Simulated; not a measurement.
# C2Os4, r2SCAN: a self-consistent calculation at fixed positions

Program: an electronic-structure code (development build), plane waves with its own PAW datasets. The cell is a known structure type with other elements put in, at an estimated volume. It was generated, and needn't be a real material.

## Input

Lengths are in Å, energies in eV and positions fractional. Keys for the starting density, mixing and convergence are left out.

```yaml
crystal:
  lattice:
    - [0.0, 3.327063, 3.327063]
    - [3.327063, 0.0, 3.327063]
    - [3.327063, 3.327063, 0.0]
  atoms:
    - { symbol: C, position: [0.0, 0.0, 0.0] }
    - { symbol: C, position: [0.25, 0.25, 0.25] }
    - { symbol: Os, position: [0.625, 0.625, 0.625] }
    - { symbol: Os, position: [0.125, 0.625, 0.625] }
    - { symbol: Os, position: [0.625, 0.625, 0.125] }
    - { symbol: Os, position: [0.625, 0.125, 0.625] }
kpoints:
  mp_grid: { grid: [5, 5, 5], shift: [0.0, 0.0, 0.0] }
magnetization:
  spin_polarized: false
scf:
  occupations: { method: fermi_dirac }
  lower_state_search: "off"
hamiltonian:
  pseudopotentials: { kind: paw }
  xc: r2scan
total_charge: 1
basis:
  ecutwfc: 500
```

## Result

- Free energy: -46094.1037 eV per cell, -7682.3506 eV per atom (its zero depends on the PAW datasets)
- Energy extrapolated to zero smearing: -46094.0047 eV per cell
- Valence electrons: 71
- k-points at the start of the run: 10
- Spin: not polarised

Electrons near each atom are the smooth valence density's integral over a sphere (radii in Å: C 1.06, Os 1.40). The spheres may overlap, only waves up to 11 Å⁻¹ are summed, and the values aren't ionic charges.

| Atom | Electrons |
|---|---|
| C 1 | 3.08 |
| C 2 | 3.08 |
| Os 3 | 15.83 |
| Os 4 | 15.83 |
| Os 5 | 15.83 |
| Os 6 | 15.83 |

Long-wave Fourier components of the smooth valence density, as its integral over the cell times exp(-iG·r), in electrons:

| h k l | d, Å | Re | Im |
|---|---|---|---|
| 0 0 1 | 3.842 | -13.0 | 13.0 |
| 0 1 0 | 3.842 | -13.0 | 13.0 |
| 1 0 0 | 3.842 | -13.0 | 13.0 |
| 1 1 1 | 3.842 | -13.0 | -13.0 |
| 1 2 1 | 2.353 | 3.08 | 0.00 |
| 2 1 1 | 2.353 | 3.08 | 0.00 |
| 0 1 -1 | 2.353 | 3.08 | 0.00 |
| 1 0 -1 | 2.353 | 3.08 | 0.00 |
| 1 1 2 | 2.353 | 3.08 | 0.00 |
| 1 -1 0 | 2.353 | 3.08 | 0.00 |
| 0 1 2 | 2.006 | 8.25 | 8.25 |
| 0 2 1 | 2.006 | 8.25 | 8.25 |
| 1 0 2 | 2.006 | 8.25 | 8.25 |
| 1 2 2 | 2.006 | 8.25 | -8.25 |

This state isn't known to be the ground state.
